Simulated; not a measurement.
# Ir4Ge8Tb4, PBE: a self-consistent calculation at fixed positions

Program: an electronic-structure code (development build), plane waves with its own PAW datasets. The cell is a slab in vacuum. It was generated, and needn't be a real material.

## Input

Lengths are in Å, energies in eV and positions fractional. Keys for the starting density, mixing and convergence are left out.

```yaml
crystal:
  lattice:
    - [8.853136, 0.0, 0.0]
    - [4.274833, -8.124876, 0.0]
    - [0.0, 0.0, 20.55307045]
  atoms:
    - { symbol: Ir, position: [0.067944, 0.320697, 0.44312684] }
    - { symbol: Ir, position: [0.355871, 0.80928, 0.51607115] }
    - { symbol: Ir, position: [0.835647, 0.77999, 0.53811368] }
    - { symbol: Ir, position: [0.608928, 0.297818, 0.46851123] }
    - { symbol: Ge, position: [0.035009, 0.633307, 0.44208834] }
    - { symbol: Ge, position: [0.581476, 0.502255, 0.54422381] }
    - { symbol: Ge, position: [0.896224, 0.506747, 0.5378208] }
    - { symbol: Ge, position: [0.360653, 0.634116, 0.41356351] }
    - { symbol: Ge, position: [0.397301, 0.156134, 0.48910024] }
    - { symbol: Ge, position: [0.54699, 0.909012, 0.5075726] }
    - { symbol: Tb, position: [0.177803, 0.144345, 0.58643649] }
    - { symbol: Tb, position: [0.681905, 0.136738, 0.5847387] }
    - { symbol: Ge, position: [0.886285, 0.205369, 0.47922874] }
    - { symbol: Ge, position: [0.062989, 0.893337, 0.50352028] }
    - { symbol: Tb, position: [0.22466, 0.505524, 0.54576301] }
    - { symbol: Tb, position: [0.702127, 0.56747, 0.43417107] }
kpoints:
  mp_grid: { grid: [3, 3, 1], shift: [0.0, 0.0, 0.0] }
magnetization:
  spin_polarized: false
scf:
  occupations: { method: fermi_dirac }
  lower_state_search: "off"
hamiltonian:
  pseudopotentials: { kind: paw }
  xc: pbe
efield:
  axis: 3
  dipole_correction: true
  amplitude: 0.294
basis:
  ecutwfc: 420
```

## Result

- Free energy: -121851.6753 eV per cell, -7615.7297 eV per atom (its zero depends on the PAW datasets)
- Energy extrapolated to zero smearing: -121849.9231 eV per cell
- Valence electrons: 256
- k-points at the start of the run: 5
- Spin: not polarised

Electrons near each atom are the smooth valence density's integral over a sphere (radii in Å: Ir 1.40, Ge 1.40, Tb 1.40). The spheres may overlap, only waves up to 11 Å⁻¹ are summed, and the values aren't ionic charges.

| Atom | Electrons |
|---|---|
| Ir 1 | 15.88 |
| Ir 2 | 16.10 |
| Ir 3 | 16.07 |
| Ir 4 | 16.16 |
| Ge 5 | 12.91 |
| Ge 6 | 13.13 |
| Ge 7 | 13.28 |
| Ge 8 | 12.68 |
| Ge 9 | 13.32 |
| Ge 10 | 13.73 |
| Tb 11 | 16.86 |
| Tb 12 | 16.92 |
| Ge 13 | 13.43 |
| Ge 14 | 12.99 |
| Tb 15 | 16.94 |
| Tb 16 | 17.07 |

Long-wave Fourier components of the smooth valence density, as the integral over the cell of the density times exp(-iG·r), in electrons:

| h k l | d, Å | Re | Im |
|---|---|---|---|
| 0 0 1 | 20.553 | -240 | 6.37 |
| 0 0 2 | 10.277 | 195 | -10.8 |
| 0 1 0 | 8.125 | -25.6 | -5.98 |
| 1 0 0 | 7.835 | 0.85 | 5.11 |
| 1 1 0 | 7.713 | -1.44 | -9.36 |
| 0 1 1 | 7.556 | 31.6 | 21.7 |
| 0 1 -1 | 7.556 | 14.9 | -13.4 |
| 1 0 1 | 7.321 | -1.01 | -5.90 |
| 1 0 -1 | 7.321 | -0.36 | -4.97 |
| 1 1 1 | 7.221 | -5.12 | 3.42 |
| 1 1 -1 | 7.221 | 8.97 | 13.7 |
| 0 0 3 | 6.851 | -135 | 12.3 |
| 0 1 2 | 6.373 | -28.1 | -28.3 |
| 0 1 -2 | 6.373 | -4.98 | 29.5 |

This state isn't known to be the ground state. Spin polarisation was switched off, and a magnetic state may lie much lower.
